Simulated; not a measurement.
# S4Si2O8, a composed functional: a self-consistent calculation at fixed positions

Program: an electronic-structure code (development build), plane waves with its own PAW datasets. The cell is a known structure type with other elements put in, then strained and with its atoms displaced. It was generated, and needn't be a real material.

## Input

Lengths are in Å, energies in eV and positions fractional. Keys for the starting density, mixing and convergence are left out.

```yaml
crystal:
  lattice:
    - [-2.884631, -0.214599, 5.063801]
    - [3.049848, -0.107796, 5.162064]
    - [3.071832, 5.933097, -0.138643]
  atoms:
    - { symbol: S, position: [0.461023, 0.467328, 0.263244] }
    - { symbol: S, position: [0.749708, 0.771388, 0.25936] }
    - { symbol: S, position: [0.560616, 0.468466, 0.782102] }
    - { symbol: S, position: [0.234947, 0.230133, 0.738349] }
    - { symbol: Si, position: [0.152859, 0.102872, 0.252839] }
    - { symbol: Si, position: [0.925061, 0.851112, 0.773825] }
    - { symbol: O, position: [0.278346, 0.178877, 0.099798] }
    - { symbol: O, position: [0.153662, 0.335508, 0.380953] }
    - { symbol: O, position: [0.262356, 0.802322, 0.417016] }
    - { symbol: O, position: [0.772688, 0.21423, 0.122323] }
    - { symbol: O, position: [0.67715, 0.838276, 0.888264] }
    - { symbol: O, position: [0.861663, 0.671054, 0.598758] }
    - { symbol: O, position: [0.721631, 0.247312, 0.596626] }
    - { symbol: O, position: [0.215305, 0.758417, 0.887051] }
kpoints:
  mp_grid: { grid: [4, 4, 3], shift: [0.0, 0.0, 0.5] }
magnetization:
  spin_polarized: false
scf:
  occupations: { method: fermi_dirac, width: 0.0968 }
  lower_state_search: "off"
hamiltonian:
  pseudopotentials: { kind: paw }
  xc: { exchange: { b88: 0.26, slater: 0.74 }, correlation: pbe }
basis:
  ecutwfc: 420
```

## Result

- Free energy: -9087.1078 eV per cell, -649.0791 eV per atom (its zero depends on the PAW datasets)
- Energy extrapolated to zero smearing: -9086.9830 eV per cell
- Valence electrons: 80
- k-points at the start of the run: 26
- Spin: not polarised

Electrons near each atom are the smooth valence density's integral over a sphere (radii in Å: S 1.32, Si 1.40, O 0.95). The spheres may overlap, only waves up to 11 Å⁻¹ are summed, and the values aren't ionic charges.

| Atom | Electrons |
|---|---|
| S 1 | 4.83 |
| S 2 | 4.79 |
| S 3 | 4.87 |
| S 4 | 4.77 |
| Si 5 | 6.62 |
| Si 6 | 6.26 |
| O 7 | 5.71 |
| O 8 | 5.51 |
| O 9 | 5.67 |
| O 10 | 5.50 |
| O 11 | 5.48 |
| O 12 | 5.53 |
| O 13 | 5.51 |
| O 14 | 5.89 |

Long-wave Fourier components of the smooth valence density, as its integral over the cell times exp(-iG·r), in electrons:

| h k l | d, Å | Re | Im |
|---|---|---|---|
| 0 0 1 | 5.868 | -0.69 | -0.23 |
| 1 1 0 | 5.103 | -0.26 | 0.67 |
| 0 1 0 | 4.758 | -0.80 | -1.36 |
| 0 1 1 | 4.758 | -0.92 | -1.47 |
| 1 0 -1 | 4.751 | 1.92 | -0.06 |
| 1 0 0 | 4.536 | -0.46 | -1.21 |
| 1 1 -1 | 3.979 | 3.81 | -0.39 |
| 1 1 1 | 3.733 | -3.42 | 1.64 |
| 1 0 -2 | 3.193 | -11.3 | 0.69 |
| 0 1 -1 | 3.127 | 13.5 | 0.35 |
| 0 1 2 | 3.127 | -13.7 | 1.73 |
| 1 0 1 | 3.002 | -10.3 | -0.34 |
| 1 -1 -1 | 2.965 | -1.64 | 4.17 |
| 0 0 2 | 2.934 | -2.79 | 1.64 |

This state isn't known to be the ground state.
